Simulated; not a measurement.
# C3Se2Pb2, a composed functional: a self-consistent calculation at fixed positions

Program: an electronic-structure code (development build), plane waves with its own PAW datasets. The cell is a known structure type with other elements put in, at an estimated volume. It was generated, and needn't be a real material.

## Input

Lengths are in Å, energies in eV and positions fractional. Keys for the starting density, mixing and convergence are left out.

```yaml
crystal:
  lattice:
    - [2.747563, 4.758914, 0.0]
    - [-2.747563, 4.758914, 0.0]
    - [0.0, -3.172609, 4.658926]
  atoms:
    - { symbol: C, position: [0.0, 0.0, 0.5] }
    - { symbol: C, position: [0.5, 0.0, 0.5] }
    - { symbol: C, position: [0.0, 0.5, 0.5] }
    - { symbol: Se, position: [0.2809, 0.2809, 0.8427] }
    - { symbol: Se, position: [0.7191, 0.7191, 0.1573] }
    - { symbol: Pb, position: [0.5, 0.5, 0.5] }
    - { symbol: Pb, position: [0.0, 0.0, 0.0] }
kpoints:
  mp_grid: { grid: [2, 2, 2], shift: [0, 0, 0] }
magnetization:
  spin_polarized: false
scf:
  occupations: { method: methfessel_paxton, width: 0.0127 }
hamiltonian:
  pseudopotentials: { kind: paw }
  xc:
    exchange: hjs_pbesol
    correlation: pbesol
    exx: { coeff: 0.159, omega: 0.274 }
basis:
  ecutwfc: 420
```

## Result

The hybrid ran on the mesh above. Its free energy and density were then corrected to a 4×4×4 mesh, by adding the change that a PBEsol run showed between the two meshes.

- Free energy: -35158.6785 eV per cell, -5022.6684 eV per atom (its zero depends on the PAW datasets)
- Valence electrons: 72
- k-points at the start of the run: 4
- Spin: not polarised

Electrons near each atom are the smooth valence density's integral over a sphere (radii in Å: C 1.06, Se 1.40, Pb 1.40). The spheres may overlap, only waves up to 11 Å⁻¹ are summed, and the values aren't ionic charges.

| Atom | Electrons |
|---|---|
| C 1 | 3.27 |
| C 2 | 3.27 |
| C 3 | 3.27 |
| Se 4 | 15.01 |
| Se 5 | 15.01 |
| Pb 6 | 11.89 |
| Pb 7 | 11.88 |

Long-wave Fourier components of the smooth valence density, as its integral over the cell times exp(-iG·r), in electrons:

| h k l | d, Å | Re | Im |
|---|---|---|---|
| 0 0 1 | 4.659 | 5.29 | 0.00 |
| 0 1 0 | 4.505 | -2.00 | 0.00 |
| 1 1 -1 | 4.505 | -2.00 | 0.00 |
| 1 0 0 | 4.505 | -2.00 | 0.00 |
| 1 1 0 | 3.933 | -7.22 | 0.00 |
| 0 1 -1 | 3.933 | -7.22 | 0.00 |
| 1 0 -1 | 3.933 | -7.22 | 0.00 |
| 0 1 1 | 2.817 | 26.6 | 0.00 |
| 1 0 1 | 2.817 | 26.6 | 0.00 |
| 1 1 -2 | 2.817 | 26.6 | 0.00 |
| 1 2 -1 | 2.748 | 31.8 | 0.00 |
| 1 -1 0 | 2.748 | 31.8 | 0.00 |
| 2 1 -1 | 2.748 | 31.8 | 0.00 |
| 0 1 -2 | 2.410 | -13.8 | 0.00 |

This state isn't known to be the ground state.
